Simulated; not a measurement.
# Rb3As2O8Li2, r2SCAN: a self-consistent calculation at fixed positions

Program: an electronic-structure code (development build), plane waves with its own PAW datasets. The cell is a crystal's, with a point defect. It was generated, and needn't be a real material.

## Input

Lengths are in Å, energies in eV and positions fractional. Keys for the starting density, mixing and convergence are left out.

```yaml
crystal:
  lattice:
    - [5.836159, 0.087934, -0.090788]
    - [2.829624, -5.898298, -0.036038]
    - [0.123587, 0.012662, -7.876759]
  atoms:
    - { symbol: Rb, position: [0.616839, 0.786811, 0.501577] }
    - { symbol: As, position: [0.314245, 0.374562, 0.546658] }
    - { symbol: As, position: [0.702364, 0.62185, 0.052308] }
    - { symbol: O, position: [0.185005, 0.651399, 0.516854] }
    - { symbol: O, position: [0.833532, 0.328139, 0.019649] }
    - { symbol: Rb, position: [0.936737, 0.128739, 0.342654] }
    - { symbol: Rb, position: [0.063146, 0.882985, 0.851791] }
    - { symbol: O, position: [0.367238, 0.260756, 0.353085] }
    - { symbol: O, position: [0.630832, 0.736107, 0.86257] }
    - { symbol: Li, position: [0.807075, 0.410627, 0.762844] }
    - { symbol: Li, position: [0.213034, 0.586445, 0.272617] }
    - { symbol: O, position: [0.118108, 0.285089, 0.66234] }
    - { symbol: O, position: [0.872044, 0.70653, 0.147575] }
    - { symbol: O, position: [0.584694, 0.295887, 0.65586] }
    - { symbol: O, position: [0.408411, 0.706922, 0.155915] }
kpoints:
  mp_grid: { grid: [4, 3, 3], shift: [0.0, 0.0, 0.5] }
magnetization:
  spin_polarized: false
scf:
  occupations: { method: fermi_dirac, width: 0.0167 }
  lower_state_search: "off"
hamiltonian:
  pseudopotentials: { kind: paw }
  xc: r2scan
total_charge: 1
basis:
  ecutwfc: 500
```

## Result

- Free energy: -24528.1234 eV per cell, -1635.2082 eV per atom (its zero depends on the PAW datasets)
- Energy extrapolated to zero smearing: -24528.1075 eV per cell
- Valence electrons: 110
- k-points at the start of the run: 19
- Spin: not polarised

Electrons near each atom are the smooth valence density's integral over a sphere (radii in Å: Rb 1.40, As 1.40, O 0.95, Li 1.40). The spheres may overlap, only waves up to 11 Å⁻¹ are summed, and the values aren't ionic charges.

| Atom | Electrons |
|---|---|
| Rb 1 | 7.45 |
| As 2 | 16.90 |
| As 3 | 17.24 |
| O 4 | 5.79 |
| O 5 | 5.60 |
| Rb 6 | 7.45 |
| Rb 7 | 7.44 |
| O 8 | 5.74 |
| O 9 | 5.76 |
| Li 10 | 3.64 |
| Li 11 | 3.59 |
| O 12 | 5.68 |
| O 13 | 5.93 |
| O 14 | 5.69 |
| O 15 | 5.65 |

Long-wave Fourier components of the smooth valence density, as its integral over the cell times exp(-iG·r), in electrons:

| h k l | d, Å | Re | Im |
|---|---|---|---|
| 0 0 1 | 7.874 | -6.92 | -0.61 |
| 0 1 0 | 5.940 | -23.6 | 5.77 |
| 1 0 0 | 5.298 | -3.99 | 4.43 |
| 1 1 0 | 5.175 | -5.28 | -4.23 |
| 0 1 -1 | 4.748 | -8.85 | 23.7 |
| 0 1 1 | 4.737 | 7.56 | 24.6 |
| 1 0 1 | 4.457 | 9.16 | 30.6 |
| 1 1 1 | 4.378 | 1.75 | -29.5 |
| 1 0 -1 | 4.337 | 3.64 | 30.1 |
| 1 1 -1 | 4.272 | 5.75 | -29.9 |
| 0 0 2 | 3.937 | 16.0 | -13.3 |
| 1 -1 0 | 3.323 | 22.0 | 4.33 |
| 0 1 -2 | 3.285 | -13.2 | -13.4 |
| 0 1 2 | 3.278 | -12.4 | 24.7 |

This state isn't known to be the ground state.
